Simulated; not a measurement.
# EuAg5, a composed functional: a self-consistent calculation at fixed positions

Program: an electronic-structure code (development build), plane waves with its own PAW datasets. The cell is a known structure type with other elements put in, at an estimated volume. It was generated, and needn't be a real material.

## Input

Lengths are in Å, energies in eV and positions fractional. Keys for the starting density, mixing and convergence are left out.

```yaml
crystal:
  lattice:
    - [2.86726185, 4.96623903, 0.0]
    - [-2.86726185, 4.96623903, 0.0]
    - [0.0, 0.0, 4.83776741]
  atoms:
    - { symbol: Eu, position: [0.0, 0.0, 0.0], spin: 7.0 }
    - { symbol: Ag, position: [0.3333, 0.3334, 0.0], spin: 0.0 }
    - { symbol: Ag, position: [0.6666, 0.6667, 0.0], spin: 0.0 }
    - { symbol: Ag, position: [0.5, 0.5, 0.5], spin: 0.0 }
    - { symbol: Ag, position: [0.5, 0.0, 0.5], spin: 0.0 }
    - { symbol: Ag, position: [0.0, 0.5, 0.5], spin: 0.0 }
kpoints:
  mp_grid: { grid: [4, 4, 4], shift: [0, 0, 0] }
magnetization:
  spin_polarized: true
scf:
  occupations: { method: fermi_dirac }
hamiltonian:
  pseudopotentials: { kind: paw }
  xc: { exchange: pbe, correlation: pbe, exx: { coeff: 0.357 } }
basis:
  ecutwfc: 420
```

## Result

- Free energy: -46740.1283 eV per cell, -7790.0214 eV per atom (its zero depends on the PAW datasets)
- Energy extrapolated to zero smearing: -46740.1222 eV per cell
- Valence electrons: 112
- k-points at the start of the run: 21
- Spin: collinear
- Total spin moment of the cell: about 7.4 μB

Electrons near each atom are the smooth valence density's integral over a sphere (radii in Å: Eu 1.40, Ag 1.40). The spheres may overlap, only waves up to 11 Å⁻¹ are summed, and the values aren't ionic charges. The spin moments are the program's own, from other spheres that don't overlap.

| Atom | Electrons | Spin moment, μB |
|---|---|---|
| Eu 1 | 14.77 | 7.00 |
| Ag 2 | 18.08 | 0.01 |
| Ag 3 | 18.08 | 0.01 |
| Ag 4 | 18.07 | 0.02 |
| Ag 5 | 18.07 | 0.02 |
| Ag 6 | 18.07 | 0.02 |

Long-wave Fourier components of the smooth valence density, as its integral over the cell times exp(-iG·r), in electrons:

| h k l | d, Å | Re | Im |
|---|---|---|---|
| 0 1 0 | 4.966 | -19.2 | 0.01 |
| 1 0 0 | 4.966 | -19.2 | -0.01 |
| 1 1 0 | 4.966 | -19.2 | 0.00 |
| 0 0 1 | 4.838 | -2.93 | 0.00 |
| 0 1 1 | 3.465 | 10.9 | 0.00 |
| 0 1 -1 | 3.465 | 10.9 | 0.00 |
| 1 0 1 | 3.465 | 10.9 | 0.00 |
| 1 0 -1 | 3.465 | 10.9 | 0.00 |
| 1 1 1 | 3.465 | 10.9 | 0.00 |
| 1 1 -1 | 3.465 | 10.9 | 0.00 |
| 1 -1 0 | 2.867 | 21.7 | 0.02 |
| 1 2 0 | 2.867 | 21.7 | -0.01 |
| 2 1 0 | 2.867 | 21.7 | 0.01 |
| 0 2 0 | 2.483 | 29.7 | 0.01 |

This state isn't known to be the ground state.
